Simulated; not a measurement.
# LuCo3, a composed functional: a self-consistent calculation at fixed positions

Program: an electronic-structure code (development build), plane waves with its own PAW datasets. The cell is a known structure type with other elements put in, at an estimated volume. It was generated, and needn't be a real material.

## Input

Lengths are in Å, energies in eV and positions fractional. Keys for the starting density, mixing and convergence are left out.

```yaml
crystal:
  lattice:
    - [3.830991, 0.0, 0.0]
    - [0.0, 3.830991, 0.0]
    - [0.0, 0.0, 3.830991]
  atoms:
    - { symbol: Lu, position: [0.0, 0.0, 0.0] }
    - { symbol: Co, position: [0.0, 0.5, 0.5] }
    - { symbol: Co, position: [0.5, 0.0, 0.5] }
    - { symbol: Co, position: [0.5, 0.5, 0.0] }
kpoints:
  mp_grid: { grid: [3, 3, 3], shift: [0, 0, 0] }
magnetization:
  spin_polarized: false
scf:
  occupations: { method: fermi_dirac, width: 0.0292 }
hamiltonian:
  pseudopotentials: { kind: paw }
  xc: { exchange: pbe, correlation: pbe, exx: { coeff: 0.362 } }
basis:
  ecutwfc: 420
```

## Result

The hybrid ran on the mesh above. Its free energy and density were then corrected to a 5×5×5 mesh, by adding the change that a PBE run showed between the two meshes.

- Free energy: -30094.8388 eV per cell, -7523.7097 eV per atom (its zero depends on the PAW datasets)
- Valence electrons: 76
- k-points at the start of the run: 4
- Spin: not polarised

Electrons near each atom are the smooth valence density's integral over a sphere (radii in Å: Lu 1.40, Co 1.39). The spheres may overlap, only waves up to 11 Å⁻¹ are summed, and the values aren't ionic charges.

| Atom | Electrons |
|---|---|
| Lu 1 | 23.27 |
| Co 2 | 16.78 |
| Co 3 | 16.78 |
| Co 4 | 16.78 |

Long-wave Fourier components of the smooth valence density, as the integral over the cell of the density times exp(-iG·r), in electrons:

| h k l | d, Å | Re | Im |
|---|---|---|---|
| 0 0 1 | 3.831 | 5.35 | 0.00 |
| 0 1 0 | 3.831 | 5.35 | 0.00 |
| 1 0 0 | 3.831 | 5.35 | 0.00 |
| 0 1 1 | 2.709 | 4.20 | 0.00 |
| 0 1 -1 | 2.709 | 4.20 | 0.00 |
| 1 0 1 | 2.709 | 4.20 | 0.00 |
| 1 0 -1 | 2.709 | 4.20 | 0.00 |
| 1 1 0 | 2.709 | 4.20 | 0.00 |
| 1 -1 0 | 2.709 | 4.20 | 0.00 |
| 1 1 1 | 2.212 | 45.0 | 0.00 |
| 1 1 -1 | 2.212 | 45.0 | 0.00 |
| 1 -1 1 | 2.212 | 45.0 | 0.00 |
| 1 -1 -1 | 2.212 | 45.0 | 0.00 |
| 0 0 2 | 1.915 | 39.7 | 0.00 |

This state isn't known to be the ground state. Spin polarisation was switched off, and a magnetic state may lie much lower.
